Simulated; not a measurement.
# SnMn3N, r2SCAN: a self-consistent calculation at fixed positions

Program: an electronic-structure code (development build), plane waves with its own PAW datasets. The cell matches entry 1009050 of the Crystallography Open Database, at 0.996 times its volume per atom.

## Input

Lengths are in Å, energies in eV and positions fractional. Keys for the starting density, mixing and convergence are left out.

```yaml
crystal:
  lattice:
    - [4.05500958, 0.0, 0.0]
    - [0.0, 4.05500958, 0.0]
    - [0.0, 0.0, 4.05500958]
  atoms:
    - { symbol: Sn, position: [0.0, 0.0, 0.0] }
    - { symbol: Mn, position: [0.0, 0.5, 0.5] }
    - { symbol: Mn, position: [0.5, 0.0, 0.5] }
    - { symbol: Mn, position: [0.5, 0.5, 0.0] }
    - { symbol: "N", position: [0.5, 0.5, 0.5] }
kpoints:
  mp_grid: { grid: [5, 5, 5], shift: [0.5, 0.5, 0.5] }
magnetization:
  spin_polarized: false
scf:
  occupations: { method: fermi_dirac, width: 0.1204 }
  lower_state_search: "off"
hamiltonian:
  pseudopotentials: { kind: paw }
  xc: r2scan
basis:
  ecutwfc: 500
```

## Result

- Free energy: -18133.4545 eV per cell, -3626.6909 eV per atom (its zero depends on the PAW datasets)
- Energy extrapolated to zero smearing: -18133.2584 eV per cell
- Valence electrons: 64
- k-points at the start of the run: 10
- Spin: not polarised

Electrons near each atom are the smooth valence density's integral over a sphere (radii in Å: Sn 1.40, Mn 1.40, N 1.02). The spheres may overlap, only waves up to 11 Å⁻¹ are summed, and the values aren't ionic charges.

| Atom | Electrons |
|---|---|
| Sn 1 | 12.31 |
| Mn 2 | 14.71 |
| Mn 3 | 14.71 |
| Mn 4 | 14.71 |
| N 5 | 5.00 |

Long-wave Fourier components of the smooth valence density, as its integral over the cell times exp(-iG·r), in electrons:

| h k l | d, Å | Re | Im |
|---|---|---|---|
| 0 0 1 | 4.055 | -5.94 | 0.00 |
| 0 1 0 | 4.055 | -5.94 | 0.00 |
| 1 0 0 | 4.055 | -5.94 | 0.00 |
| 0 1 1 | 2.867 | 0.85 | 0.00 |
| 0 1 -1 | 2.867 | 0.85 | 0.00 |
| 1 0 1 | 2.867 | 0.85 | 0.00 |
| 1 0 -1 | 2.867 | 0.85 | 0.00 |
| 1 1 0 | 2.867 | 0.85 | 0.00 |
| 1 -1 0 | 2.867 | 0.85 | 0.00 |
| 1 1 1 | 2.341 | 29.7 | 0.00 |
| 1 1 -1 | 2.341 | 29.7 | 0.00 |
| 1 -1 1 | 2.341 | 29.7 | 0.00 |
| 1 -1 -1 | 2.341 | 29.7 | 0.00 |
| 0 0 2 | 2.027 | 30.2 | 0.00 |

This state isn't known to be the ground state.
